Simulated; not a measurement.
# GeIBi, r2SCAN: a self-consistent calculation at fixed positions

Program: an electronic-structure code (development build), plane waves with its own PAW datasets. The cell is a known structure type with other elements put in, at an estimated volume. It was generated, and needn't be a real material.

## Input

Lengths are in Å, energies in eV and positions fractional. Keys for the starting density, mixing and convergence are left out.

```yaml
crystal:
  lattice:
    - [4.107505, 0.0, 0.0]
    - [-2.053753, 3.557207, 0.0]
    - [0.0, 0.0, 6.459917]
  atoms:
    - { symbol: Ge, position: [0.6667, 0.3333, 0.4227] }
    - { symbol: I, position: [0.3333, 0.6667, 0.7214] }
    - { symbol: Bi, position: [0.0, 0.0, 0.0] }
kpoints:
  mp_grid: { grid: [5, 5, 3], shift: [0.0, 0.0, 0.5] }
magnetization:
  spin_polarized: false
scf:
  occupations: { method: fermi_dirac }
  lower_state_search: "off"
hamiltonian:
  pseudopotentials: { kind: paw }
  xc: r2scan
basis:
  ecutwfc: 500
```

## Result

- Free energy: -24239.3025 eV per cell, -8079.7675 eV per atom (its zero depends on the PAW datasets)
- Energy extrapolated to zero smearing: -24239.2584 eV per cell
- Valence electrons: 46
- k-points at the start of the run: 24
- Spin: not polarised

Electrons near each atom are the smooth valence density's integral over a sphere (radii in Å: Ge 1.40, I 1.40, Bi 1.40). The spheres may overlap, only waves up to 11 Å⁻¹ are summed, and the values aren't ionic charges.

| Atom | Electrons |
|---|---|
| Ge 1 | 12.46 |
| I 2 | 15.14 |
| Bi 3 | 12.77 |

Long-wave Fourier components of the smooth valence density, as its integral over the cell times exp(-iG·r), in electrons:

| h k l | d, Å | Re | Im |
|---|---|---|---|
| 0 0 1 | 6.460 | -1.11 | 8.63 |
| 1 0 0 | 3.557 | -1.72 | -0.84 |
| 0 1 0 | 3.557 | -1.72 | 0.84 |
| 1 -1 0 | 3.557 | -1.73 | 0.84 |
| 0 0 2 | 3.230 | 4.06 | 4.47 |
| 1 0 1 | 3.116 | 26.3 | -8.71 |
| 1 0 -1 | 3.116 | 0.60 | -3.05 |
| 0 1 1 | 3.116 | 0.60 | 3.05 |
| 0 1 -1 | 3.116 | 26.3 | 8.71 |
| 1 -1 1 | 3.116 | 0.61 | 3.05 |
| 1 -1 -1 | 3.116 | 26.3 | 8.71 |
| 0 1 2 | 2.391 | 15.7 | -12.6 |
| 0 1 -2 | 2.391 | -1.02 | -8.67 |
| 1 0 2 | 2.391 | -1.02 | 8.67 |

This state isn't known to be the ground state.
